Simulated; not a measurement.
# S6PdHf2, a composed functional: a self-consistent calculation at fixed positions

Program: an electronic-structure code (development build), plane waves with its own PAW datasets. The cell is a known structure type with other elements put in, then strained and with its atoms displaced. It was generated, and needn't be a real material.

## Input

Lengths are in Å, energies in eV and positions fractional. Keys for the starting density, mixing and convergence are left out.

```yaml
crystal:
  lattice:
    - [0.010501, 3.321477, 0.052081]
    - [5.853469, -1.641823, -0.128237]
    - [-1.402263, 1.512658, -8.674529]
  atoms:
    - { symbol: S, position: [0.001361, 0.7883, 0.754689] }
    - { symbol: S, position: [0.964083, 0.223742, 0.240076] }
    - { symbol: Pd, position: [0.010154, 0.9987, 0.994705] }
    - { symbol: S, position: [0.797766, 0.69, 0.117204] }
    - { symbol: S, position: [0.215055, 0.313724, 0.870121] }
    - { symbol: Hf, position: [0.323661, 0.911201, 0.284609] }
    - { symbol: Hf, position: [0.677954, 0.073215, 0.708731] }
    - { symbol: S, position: [0.336772, 0.228682, 0.539968] }
    - { symbol: S, position: [0.653656, 0.790391, 0.466599] }
kpoints:
  mp_grid: { grid: [6, 3, 2], shift: [0.0, 0.5, 0.5] }
magnetization:
  spin_polarized: false
scf:
  occupations: { method: fermi_dirac, width: 0.0488 }
  lower_state_search: "off"
hamiltonian:
  pseudopotentials: { kind: paw }
  xc: { exchange: slater, correlation: pbe }
basis:
  ecutwfc: 420
```

## Result

- Free energy: -42705.7326 eV per cell, -4745.0814 eV per atom (its zero depends on the PAW datasets)
- Energy extrapolated to zero smearing: -42705.7142 eV per cell
- Valence electrons: 106
- k-points at the start of the run: 18
- Spin: not polarised

Electrons near each atom are the smooth valence density's integral over a sphere (radii in Å: S 1.32, Pd 1.40, Hf 1.40). The spheres may overlap, only waves up to 11 Å⁻¹ are summed, and the values aren't ionic charges.

| Atom | Electrons |
|---|---|
| S 1 | 5.45 |
| S 2 | 5.28 |
| Pd 3 | 17.68 |
| S 4 | 5.47 |
| S 5 | 5.40 |
| Hf 6 | 24.35 |
| Hf 7 | 24.50 |
| S 8 | 5.28 |
| S 9 | 5.38 |

Long-wave Fourier components of the smooth valence density, as its integral over the cell times exp(-iG·r), in electrons:

| h k l | d, Å | Re | Im |
|---|---|---|---|
| 0 0 1 | 8.720 | 3.05 | 0.86 |
| 0 1 0 | 5.800 | 55.8 | 1.95 |
| 0 1 -1 | 5.181 | -18.0 | -1.15 |
| 0 1 1 | 4.540 | 21.3 | 1.65 |
| 0 0 2 | 4.360 | -23.6 | -1.17 |
| 0 1 -2 | 3.751 | -11.5 | -0.34 |
| 0 1 2 | 3.269 | -22.2 | -1.87 |
| 1 0 0 | 3.181 | 0.02 | -0.15 |
| 1 -1 1 | 3.143 | 2.43 | 0.60 |
| 1 -1 0 | 3.134 | -8.65 | 1.06 |
| 1 0 1 | 3.103 | -5.92 | -0.63 |
| 0 0 3 | 2.907 | 25.8 | 2.28 |
| 0 2 0 | 2.900 | 16.9 | 2.90 |
| 1 0 -1 | 2.886 | 42.9 | -1.75 |

This state isn't known to be the ground state.
